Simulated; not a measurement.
# B2Ru3La, r2SCAN: a self-consistent calculation at fixed positions

Program: an electronic-structure code (development build), plane waves with its own PAW datasets. The cell is a slab in vacuum. It was generated, and needn't be a real material.

## Input

Lengths are in Å, energies in eV and positions fractional. Keys for the starting density, mixing and convergence are left out.

```yaml
crystal:
  lattice:
    - [3.110561, 0.0, 0.0]
    - [0.023181, 5.820417, 0.0]
    - [0.0, 0.0, 21.40351966]
  atoms:
    - { symbol: B, position: [0.015083, 0.797387, 0.60286906] }
    - { symbol: B, position: [0.954051, 0.803453, 0.44035255] }
    - { symbol: Ru, position: [0.540856, 0.527566, 0.39713095], spin: 2.0 }
    - { symbol: Ru, position: [0.520809, 0.055927, 0.40791557], spin: 2.0 }
    - { symbol: Ru, position: [0.495944, 0.807692, 0.51850108], spin: 2.0 }
    - { symbol: La, position: [0.025787, 0.28351, 0.50627886] }
kpoints:
  mp_grid: { grid: [6, 3, 1], shift: [0.0, 0.5, 0.0] }
magnetization:
  spin_polarized: true
scf:
  occupations: { method: methfessel_paxton, width: 0.0161 }
hamiltonian:
  pseudopotentials: { kind: paw }
  xc: r2scan
efield:
  axis: 3
  dipole_correction: true
  amplitude: -0.248
basis:
  ecutwfc: 500
```

## Result

- Free energy: -24243.4961 eV per cell, -4040.5827 eV per atom (its zero depends on the PAW datasets)
- Energy extrapolated to zero smearing: -24243.4962 eV per cell
- Valence electrons: 65
- k-points at the start of the run: 10
- Spin: collinear
- Total spin moment of the cell: about 3.0 μB

Electrons near each atom are the smooth valence density's integral over a sphere (radii in Å: B 1.15, Ru 1.40, La 1.40). The spheres may overlap, only waves up to 11 Å⁻¹ are summed, and the values aren't ionic charges. The spin moments are the program's own, from other spheres that don't overlap.

| Atom | Electrons | Spin moment, μB |
|---|---|---|
| B 1 | 2.12 | 0.28 |
| B 2 | 2.83 | -0.08 |
| Ru 3 | 14.83 | 1.25 |
| Ru 4 | 15.11 | 0.56 |
| Ru 5 | 15.11 | 0.28 |
| La 6 | 8.34 | -0.07 |

Long-wave Fourier components of the smooth valence density, as the integral over the cell of the density times exp(-iG·r), in electrons:

| h k l | d, Å | Re | Im |
|---|---|---|---|
| 0 0 1 | 21.404 | -57.4 | -15.2 |
| 0 0 2 | 10.702 | 38.1 | 23.6 |
| 0 0 3 | 7.135 | -15.2 | -21.9 |
| 0 1 0 | 5.820 | 4.17 | 7.34 |
| 0 1 1 | 5.617 | -7.47 | -5.18 |
| 0 1 -1 | 5.617 | -1.57 | -8.62 |
| 0 0 4 | 5.351 | -2.55 | 11.2 |
| 0 1 2 | 5.113 | 10.2 | 3.55 |
| 0 1 -2 | 5.113 | 0.21 | 8.07 |
| 0 1 3 | 4.510 | -11.2 | -3.38 |
| 0 1 -3 | 4.510 | 0.30 | -5.88 |
| 0 0 5 | 4.281 | 10.1 | 3.65 |
| 0 1 4 | 3.939 | 9.82 | 4.42 |
| 0 1 -4 | 3.939 | -0.81 | 3.21 |

This state isn't known to be the ground state.
